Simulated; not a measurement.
# Au3Yb, r2SCAN: a self-consistent calculation at fixed positions

Program: an electronic-structure code (development build), plane waves with its own PAW datasets. The cell is a known structure type with other elements put in, at an estimated volume. It was generated, and needn't be a real material.

## Input

Lengths are in Å, energies in eV and positions fractional. Keys for the starting density, mixing and convergence are left out.

```yaml
crystal:
  lattice:
    - [4.177358, 0.0, 0.0]
    - [0.0, 4.177358, 0.0]
    - [0.0, 0.0, 4.177358]
  atoms:
    - { symbol: Au, position: [0.0, 0.5, 0.5] }
    - { symbol: Au, position: [0.5, 0.0, 0.5] }
    - { symbol: Au, position: [0.5, 0.5, 0.0] }
    - { symbol: Yb, position: [0.0, 0.0, 0.0] }
kpoints:
  mp_grid: { grid: [4, 4, 4], shift: [0.5, 0.5, 0.5] }
magnetization:
  spin_polarized: false
scf:
  occupations: { method: methfessel_paxton, width: 0.1556 }
  lower_state_search: "off"
hamiltonian:
  pseudopotentials: { kind: paw }
  xc: r2scan
basis:
  ecutwfc: 500
```

## Result

- Free energy: -53298.4481 eV per cell, -13324.6120 eV per atom (its zero depends on the PAW datasets)
- Energy extrapolated to zero smearing: -53298.4508 eV per cell
- Valence electrons: 81
- k-points at the start of the run: 4
- Spin: not polarised

Electrons near each atom are the smooth valence density's integral over a sphere (radii in Å: Au 1.40, Yb 1.40). The spheres may overlap, only waves up to 11 Å⁻¹ are summed, and the values aren't ionic charges.

| Atom | Electrons |
|---|---|
| Au 1 | 17.96 |
| Au 2 | 17.96 |
| Au 3 | 17.96 |
| Yb 4 | 22.22 |

Long-wave Fourier components of the smooth valence density, as the integral over the cell of the density times exp(-iG·r), in electrons:

| h k l | d, Å | Re | Im |
|---|---|---|---|
| 0 0 1 | 4.177 | 4.59 | 0.00 |
| 0 1 0 | 4.177 | 4.59 | 0.00 |
| 1 0 0 | 4.177 | 4.59 | 0.00 |
| 0 1 1 | 2.954 | 4.74 | 0.00 |
| 0 1 -1 | 2.954 | 4.74 | 0.00 |
| 1 0 1 | 2.954 | 4.74 | 0.00 |
| 1 0 -1 | 2.954 | 4.74 | 0.00 |
| 1 1 0 | 2.954 | 4.74 | 0.00 |
| 1 -1 0 | 2.954 | 4.74 | 0.00 |
| 1 1 1 | 2.412 | 42.0 | 0.00 |
| 1 1 -1 | 2.412 | 42.0 | 0.00 |
| 1 -1 1 | 2.412 | 42.0 | 0.00 |
| 1 -1 -1 | 2.412 | 42.0 | 0.00 |
| 0 0 2 | 2.089 | 35.2 | 0.00 |

This state isn't known to be the ground state.
